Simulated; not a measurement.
# Si4Nd2, PBE: a self-consistent calculation at fixed positions

Program: an electronic-structure code (development build), plane waves with its own PAW datasets. The cell is a slab in vacuum. It was generated, and needn't be a real material.

## Input

Lengths are in Å, energies in eV and positions fractional. Keys for the starting density, mixing and convergence are left out.

```yaml
crystal:
  lattice:
    - [4.227597, 0.0, 0.0]
    - [2.29049, -9.414877, 0.0]
    - [0.0, 0.0, 19.62993315]
  atoms:
    - { symbol: Si, position: [0.420024, 0.113936, 0.44863099] }
    - { symbol: Si, position: [0.76373, 0.386792, 0.56698783] }
    - { symbol: Si, position: [0.91966, 0.217083, 0.48120709] }
    - { symbol: Si, position: [0.660784, 0.678714, 0.52810099] }
    - { symbol: Nd, position: [0.041494, 0.875642, 0.49132728], spin: 3.0 }
    - { symbol: Nd, position: [0.265439, 0.47491, 0.43301217], spin: -3.0 }
kpoints:
  mp_grid: { grid: [5, 2, 1], shift: [0.5, 0.5, 0.0] }
magnetization:
  spin_polarized: true
scf:
  occupations: { method: fermi_dirac, width: 0.0948 }
hamiltonian:
  pseudopotentials: { kind: paw }
  xc: pbe
efield:
  axis: 3
  dipole_correction: true
  amplitude: 0.141
basis:
  ecutwfc: 420
```

## Result

- Free energy: -17201.9934 eV per cell, -2866.9989 eV per atom (its zero depends on the PAW datasets)
- Energy extrapolated to zero smearing: -17201.8274 eV per cell
- Valence electrons: 44
- k-points at the start of the run: 5
- Spin: collinear
- Total spin moment of the cell: about -0.2 μB

Electrons near each atom are the smooth valence density's integral over a sphere (radii in Å: Si 1.40, Nd 1.40). The spheres may overlap, only waves up to 11 Å⁻¹ are summed, and the values aren't ionic charges. The spin moments are the program's own, from other spheres that don't overlap.

| Atom | Electrons | Spin moment, μB |
|---|---|---|
| Si 1 | 3.22 | 0.00 |
| Si 2 | 2.91 | -0.01 |
| Si 3 | 3.41 | 0.01 |
| Si 4 | 3.00 | 0.03 |
| Nd 5 | 11.54 | 3.38 |
| Nd 6 | 11.49 | -3.59 |

Long-wave Fourier components of the smooth valence density, as its integral over the cell times exp(-iG·r), in electrons:

| h k l | d, Å | Re | Im |
|---|---|---|---|
| 0 0 1 | 19.630 | -41.1 | -5.71 |
| 0 0 2 | 9.815 | 33.4 | 10.0 |
| 0 1 0 | 9.415 | -4.30 | 2.04 |
| 0 1 1 | 8.489 | 2.00 | -0.40 |
| 0 1 -1 | 8.489 | 4.18 | -4.62 |
| 0 1 2 | 6.794 | 2.01 | 0.03 |
| 0 1 -2 | 6.794 | -1.86 | 7.36 |
| 0 0 3 | 6.543 | -23.4 | -12.1 |
| 0 1 3 | 5.373 | -6.46 | -0.82 |
| 0 1 -3 | 5.373 | -1.76 | -9.37 |
| 0 0 4 | 4.907 | 13.6 | 12.0 |
| 0 2 0 | 4.707 | 6.16 | 9.73 |
| 0 2 1 | 4.578 | -5.06 | -13.0 |
| 0 2 -1 | 4.578 | -5.62 | -5.64 |

This state isn't known to be the ground state. An open f shell has many self-consistent states, and a run often ends in a higher one.
